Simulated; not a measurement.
# O6Cu3YbRbBa, PBE: a self-consistent calculation at fixed positions

Program: an electronic-structure code (development build), plane waves with its own PAW datasets. The cell is a crystal's, with a point defect. It was generated, and needn't be a real material.

## Input

Lengths are in Å, energies in eV and positions fractional. Keys for the starting density, mixing and convergence are left out.

```yaml
crystal:
  lattice:
    - [3.963007, 0.074864, 0.075003]
    - [0.074864, 3.918543, 0.043926]
    - [0.231285, 0.135455, 11.555694]
  atoms:
    - { symbol: O, position: [0.974269, 0.006031, 0.15621] }
    - { symbol: O, position: [0.012909, 0.027686, 0.84974] }
    - { symbol: Cu, position: [0.985432, 0.019552, 0.360783] }
    - { symbol: Cu, position: [0.995866, 0.007723, 0.647876] }
    - { symbol: Yb, position: [0.497659, 0.484013, 0.507205] }
    - { symbol: Rb, position: [0.504464, 0.516374, 0.193213] }
    - { symbol: Ba, position: [0.516594, 0.467454, 0.807267] }
    - { symbol: Cu, position: [0.035004, 0.019094, 0.002063] }
    - { symbol: O, position: [0.020079, 0.487689, 0.383868] }
    - { symbol: O, position: [0.494212, 0.007819, 0.377508] }
    - { symbol: O, position: [0.997255, 0.503862, 0.612316] }
    - { symbol: O, position: [0.486415, 0.007516, 0.618806] }
kpoints:
  mp_grid: { grid: [5, 5, 2], shift: [0.5, 0.5, 0.5] }
magnetization:
  spin_polarized: false
scf:
  occupations: { method: fermi_dirac }
  lower_state_search: "off"
hamiltonian:
  pseudopotentials: { kind: paw }
  xc: pbe
basis:
  ecutwfc: 420
```

## Result

- Free energy: -46294.0435 eV per cell, -3857.8370 eV per atom (its zero depends on the PAW datasets)
- Energy extrapolated to zero smearing: -46293.8131 eV per cell
- Valence electrons: 136
- k-points at the start of the run: 25
- Spin: not polarised

Electrons near each atom are the smooth valence density's integral over a sphere (radii in Å: O 0.95, Cu 1.40, Yb 1.40, Rb 1.40, Ba 1.40). The spheres may overlap, only waves up to 11 Å⁻¹ are summed, and the values aren't ionic charges.

| Atom | Electrons |
|---|---|
| O 1 | 5.55 |
| O 2 | 5.66 |
| Cu 3 | 18.87 |
| Cu 4 | 18.88 |
| Yb 5 | 22.09 |
| Rb 6 | 7.53 |
| Ba 7 | 7.38 |
| Cu 8 | 19.25 |
| O 9 | 5.62 |
| O 10 | 5.61 |
| O 11 | 5.66 |
| O 12 | 5.67 |

Long-wave Fourier components of the smooth valence density, as its integral over the cell times exp(-iG·r), in electrons:

| h k l | d, Å | Re | Im |
|---|---|---|---|
| 0 0 1 | 11.547 | -32.2 | 1.69 |
| 0 0 2 | 5.774 | 17.8 | -1.74 |
| 1 0 0 | 3.959 | 28.3 | -1.99 |
| 0 1 0 | 3.916 | 28.7 | -8.85 |
| 0 0 3 | 3.849 | 19.1 | 0.80 |
| 1 0 1 | 3.789 | 17.4 | -2.97 |
| 0 1 1 | 3.733 | 17.8 | 1.45 |
| 1 0 -1 | 3.701 | 15.1 | -3.18 |
| 0 1 -1 | 3.684 | 16.1 | 1.34 |
| 1 0 2 | 3.325 | -5.04 | -2.54 |
| 0 1 2 | 3.274 | -3.70 | -0.52 |
| 0 1 -2 | 3.208 | -9.40 | -4.39 |
| 1 0 -2 | 3.208 | -5.60 | -6.56 |
| 0 0 4 | 2.887 | -18.0 | -0.38 |

This state isn't known to be the ground state.
